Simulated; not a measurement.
# Pr3O3Zn3, PBE: a self-consistent calculation at fixed positions

Program: an electronic-structure code (development build), plane waves with its own PAW datasets. The cell is a known structure type with other elements put in, then strained and with its atoms displaced. It was generated, and needn't be a real material.

## Input

Lengths are in Å, energies in eV and positions fractional. Keys for the starting density, mixing and convergence are left out.

```yaml
crystal:
  lattice:
    - [3.428763, 6.13871, -0.041865]
    - [-3.497527, 6.178411, -0.226159]
    - [0.111651, -0.093749, 4.366365]
  atoms:
    - { symbol: Pr, position: [0.369462, 0.613596, 0.988755] }
    - { symbol: Pr, position: [0.590861, 0.978171, 0.014215] }
    - { symbol: Pr, position: [0.004769, 0.4076, 0.021713] }
    - { symbol: O, position: [0.994845, 0.983309, 0.986006] }
    - { symbol: O, position: [0.333987, 0.316485, 0.500178] }
    - { symbol: O, position: [0.636921, 0.726337, 0.474754] }
    - { symbol: Zn, position: [0.720556, 0.258387, 0.497735] }
    - { symbol: Zn, position: [0.299194, 0.953145, 0.508076] }
    - { symbol: Zn, position: [0.019028, 0.751776, 0.556286] }
kpoints:
  mp_grid: { grid: [3, 3, 4], shift: [0.0, 0.0, 0.5] }
magnetization:
  spin_polarized: false
scf:
  occupations: { method: fermi_dirac }
  lower_state_search: "off"
hamiltonian:
  pseudopotentials: { kind: paw }
  xc: pbe
basis:
  ecutwfc: 420
```

## Result

- Free energy: -32460.5820 eV per cell, -3606.7313 eV per atom (its zero depends on the PAW datasets)
- Energy extrapolated to zero smearing: -32459.8295 eV per cell
- Valence electrons: 93
- k-points at the start of the run: 18
- Spin: not polarised

Electrons near each atom are the smooth valence density's integral over a sphere (radii in Å: Pr 1.40, O 0.95, Zn 1.40). The spheres may overlap, only waves up to 11 Å⁻¹ are summed, and the values aren't ionic charges.

| Atom | Electrons |
|---|---|
| Pr 1 | 10.41 |
| Pr 2 | 10.37 |
| Pr 3 | 10.32 |
| O 4 | 5.41 |
| O 5 | 5.41 |
| O 6 | 5.48 |
| Zn 7 | 10.98 |
| Zn 8 | 11.24 |
| Zn 9 | 11.12 |

Long-wave Fourier components of the smooth valence density, as its integral over the cell times exp(-iG·r), in electrons:

| h k l | d, Å | Re | Im |
|---|---|---|---|
| 1 1 0 | 6.154 | 2.84 | 2.45 |
| 0 1 0 | 6.056 | 6.32 | 6.70 |
| 1 0 0 | 6.007 | -0.68 | -3.71 |
| 0 0 1 | 4.359 | -9.53 | 2.15 |
| 0 1 -1 | 3.655 | -1.45 | -0.95 |
| 1 1 -1 | 3.631 | -0.90 | -3.28 |
| 1 0 1 | 3.569 | 5.05 | 3.15 |
| 1 2 0 | 3.544 | -1.42 | -5.10 |
| 2 1 0 | 3.514 | -0.93 | 7.23 |
| 1 0 -1 | 3.488 | 0.71 | -3.22 |
| 1 1 1 | 3.487 | -7.84 | 2.80 |
| 1 -1 0 | 3.459 | -11.5 | -2.18 |
| 0 1 1 | 3.432 | -8.00 | 0.60 |
| 2 2 0 | 3.077 | 5.84 | 7.95 |

This state isn't known to be the ground state.
